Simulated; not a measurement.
# Ge2Eu6C2, r2SCAN: a self-consistent calculation at fixed positions

Program: an electronic-structure code (development build), plane waves with its own PAW datasets. The cell is a known structure type with other elements put in, at an estimated volume. It was generated, and needn't be a real material.

## Input

Lengths are in Å, energies in eV and positions fractional. Keys for the starting density, mixing and convergence are left out.

```yaml
crystal:
  lattice:
    - [0.0, 6.62204, 0.0]
    - [6.62204, 0.0, 0.0]
    - [3.31102, 3.31102, -4.965299]
  atoms:
    - { symbol: Ge, position: [0.75, 0.25, 0.5] }
    - { symbol: Ge, position: [0.25, 0.75, 0.5] }
    - { symbol: Eu, position: [0.7, 0.2, 0.0] }
    - { symbol: Eu, position: [0.2, 0.3, 0.0] }
    - { symbol: Eu, position: [0.3, 0.8, 0.0] }
    - { symbol: Eu, position: [0.8, 0.7, 0.0] }
    - { symbol: C, position: [0.0, 0.0, 0.0] }
    - { symbol: C, position: [0.5, 0.5, 0.0] }
    - { symbol: Eu, position: [0.25, 0.25, 0.5] }
    - { symbol: Eu, position: [0.75, 0.75, 0.5] }
kpoints:
  mp_grid: { grid: [3, 3, 4], shift: [0.5, 0.5, 0.5] }
magnetization:
  spin_polarized: false
scf:
  occupations: { method: fermi_dirac }
  lower_state_search: standard
hamiltonian:
  pseudopotentials: { kind: paw }
  xc: r2scan
basis:
  ecutwfc: 500
```

## Result

- Free energy: -61750.7473 eV per cell, -6175.0747 eV per atom (its zero depends on the PAW datasets)
- Energy extrapolated to zero smearing: -61750.4866 eV per cell
- Valence electrons: 138
- k-points at the start of the run: 12
- Spin: not polarised

Electrons near each atom are the smooth valence density's integral over a sphere (radii in Å: Ge 1.40, Eu 1.40, C 1.06). The spheres may overlap, only waves up to 11 Å⁻¹ are summed, and the values aren't ionic charges.

| Atom | Electrons |
|---|---|
| Ge 1 | 12.95 |
| Ge 2 | 12.95 |
| Eu 3 | 14.93 |
| Eu 4 | 14.93 |
| Eu 5 | 14.93 |
| Eu 6 | 14.93 |
| C 7 | 3.86 |
| C 8 | 3.86 |
| Eu 9 | 14.85 |
| Eu 10 | 14.85 |

Long-wave Fourier components of the smooth valence density, as its integral over the cell times exp(-iG·r), in electrons:

| h k l | d, Å | Re | Im |
|---|---|---|---|
| 0 0 1 | 4.965 | 9.44 | 0.00 |
| 1 1 1 | 4.683 | 4.03 | 0.00 |
| 1 -1 0 | 4.683 | 4.04 | 0.00 |
| 1 1 0 | 3.407 | 1.36 | 0.00 |
| 1 1 2 | 3.407 | 1.36 | 0.00 |
| 1 -1 1 | 3.407 | 1.35 | 0.00 |
| 1 -1 -1 | 3.407 | 1.35 | 0.00 |
| 0 2 1 | 3.311 | 13.4 | 0.00 |
| 2 0 1 | 3.311 | 13.4 | 0.00 |
| 1 2 1 | 2.838 | 20.4 | 0.00 |
| 1 2 2 | 2.838 | 20.4 | 0.00 |
| 1 -2 0 | 2.838 | -20.4 | 0.00 |
| 1 -2 -1 | 2.838 | -20.4 | 0.00 |
| 2 1 1 | 2.838 | -20.4 | 0.00 |

This state isn't known to be the ground state.
